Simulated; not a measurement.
# Au2Sr2Sb2, a composed functional: a self-consistent calculation at fixed positions

Program: an electronic-structure code (development build), plane waves with its own PAW datasets. The cell matches entry 1510286 of the Crystallography Open Database, at 0.975 times its volume per atom.

## Input

Lengths are in Å, energies in eV and positions fractional. Keys for the starting density, mixing and convergence are left out.

```yaml
crystal:
  lattice:
    - [2.316327, 4.011995, 0.0]
    - [-2.316327, 4.011995, 0.0]
    - [0.0, 0.0, 8.622764]
  atoms:
    - { symbol: Au, position: [0.0, 0.0, 0.0] }
    - { symbol: Au, position: [0.0, 0.0, 0.5] }
    - { symbol: Sr, position: [0.3333, 0.3334, 0.25] }
    - { symbol: Sr, position: [0.6666, 0.6667, 0.75] }
    - { symbol: Sb, position: [0.3333, 0.3334, 0.75] }
    - { symbol: Sb, position: [0.6666, 0.6667, 0.25] }
kpoints:
  mp_grid: { grid: [3, 3, 1], shift: [0, 0, 0] }
magnetization:
  spin_polarized: false
scf:
  occupations: { method: fermi_dirac, width: 0.0803 }
hamiltonian:
  pseudopotentials: { kind: paw }
  xc: { preset: r2scan0, exx: 0.349 }
basis:
  ecutwfc: 500
```

## Result

The hybrid ran on the mesh above. Its free energy and density were then corrected to a 5×5×2 mesh, by adding the change that an r2SCAN run showed between the two meshes.

- Free energy: -46423.5878 eV per cell, -7737.2646 eV per atom (its zero depends on the PAW datasets)
- Valence electrons: 88
- k-points at the start of the run: 4
- Spin: not polarised

Electrons near each atom are the smooth valence density's integral over a sphere (radii in Å: Au 1.40, Sr 1.40, Sb 1.40). The spheres may overlap, only waves up to 11 Å⁻¹ are summed, and the values aren't ionic charges.

| Atom | Electrons |
|---|---|
| Au 1 | 17.71 |
| Au 2 | 17.71 |
| Sr 3 | 8.34 |
| Sr 4 | 8.34 |
| Sb 5 | 13.31 |
| Sb 6 | 13.31 |

Long-wave Fourier components of the smooth valence density, as its integral over the cell times exp(-iG·r), in electrons:

| h k l | d, Å | Re | Im |
|---|---|---|---|
| 0 0 2 | 4.311 | -6.04 | 0.00 |
| 0 1 0 | 4.012 | 11.9 | 0.01 |
| 1 0 0 | 4.012 | 11.9 | -0.01 |
| 1 1 0 | 4.012 | 11.8 | 0.00 |
| 0 1 1 | 3.638 | 8.05 | 0.00 |
| 0 1 -1 | 3.638 | -8.05 | 0.00 |
| 1 0 1 | 3.638 | 8.05 | 0.00 |
| 1 0 -1 | 3.638 | -8.05 | 0.00 |
| 1 1 1 | 3.638 | -8.11 | 0.00 |
| 1 1 -1 | 3.638 | 8.11 | 0.00 |
| 0 1 2 | 2.937 | 36.3 | 0.00 |
| 0 1 -2 | 2.937 | 36.3 | 0.00 |
| 1 0 2 | 2.937 | 36.3 | 0.00 |
| 1 0 -2 | 2.937 | 36.3 | 0.00 |

This state isn't known to be the ground state.
